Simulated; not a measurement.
# TlSc3B, PBE: a self-consistent calculation at fixed positions

Program: an electronic-structure code (development build), plane waves with its own PAW datasets. The cell is strained, with displaced atoms. It was generated, and needn't be a real material.

## Input

Lengths are in Å, energies in eV and positions fractional. Keys for the starting density, mixing and convergence are left out.

```yaml
crystal:
  lattice:
    - [4.530785, 0.004775, -0.067437]
    - [0.004775, 4.529014, 0.011787]
    - [-0.067437, 0.011787, 4.5472]
  atoms:
    - { symbol: Tl, position: [0.010745, 0.02953, 0.969715] }
    - { symbol: Sc, position: [0.987328, 0.517811, 0.505805] }
    - { symbol: Sc, position: [0.480745, 0.019519, 0.547565] }
    - { symbol: Sc, position: [0.488882, 0.491231, 0.00558] }
    - { symbol: B, position: [0.475437, 0.482294, 0.510723] }
kpoints:
  mp_grid: { grid: [4, 4, 4], shift: [0.0, 0.0, 0.0] }
magnetization:
  spin_polarized: false
scf:
  occupations: { method: fermi_dirac, width: 0.0912 }
  lower_state_search: "off"
hamiltonian:
  pseudopotentials: { kind: paw }
  xc: pbe
basis:
  ecutwfc: 420
```

## Result

- Free energy: -18008.6512 eV per cell, -3601.7302 eV per atom (its zero depends on the PAW datasets)
- Energy extrapolated to zero smearing: -18008.5955 eV per cell
- Valence electrons: 49
- k-points at the start of the run: 36
- Spin: not polarised

Electrons near each atom are the smooth valence density's integral over a sphere (radii in Å: Tl 1.40, Sc 1.40, B 1.15). The spheres may overlap, only waves up to 11 Å⁻¹ are summed, and the values aren't ionic charges.

| Atom | Electrons |
|---|---|
| Tl 1 | 11.50 |
| Sc 2 | 9.71 |
| Sc 3 | 9.78 |
| Sc 4 | 9.72 |
| B 5 | 3.09 |

Long-wave Fourier components of the smooth valence density, as its integral over the cell times exp(-iG·r), in electrons:

| h k l | d, Å | Re | Im |
|---|---|---|---|
| 0 0 1 | 4.546 | -0.80 | 4.49 |
| 1 0 0 | 4.529 | -0.94 | -1.97 |
| 0 1 0 | 4.529 | -1.13 | -2.65 |
| 1 0 -1 | 3.257 | 1.78 | -0.27 |
| 0 1 1 | 3.217 | 3.03 | 1.73 |
| 1 1 0 | 3.206 | 2.15 | -0.31 |
| 0 1 -1 | 3.200 | 2.06 | -4.61 |
| 1 -1 0 | 3.199 | 2.74 | -1.83 |
| 1 0 1 | 3.162 | 2.28 | -0.62 |
| 1 -1 -1 | 2.647 | 20.6 | 3.92 |
| 1 1 -1 | 2.642 | 20.7 | -0.37 |
| 1 1 1 | 2.599 | 20.9 | -2.13 |
| 1 -1 1 | 2.586 | 20.8 | 2.22 |
| 0 0 2 | 2.273 | 18.6 | -1.80 |

This state isn't known to be the ground state.
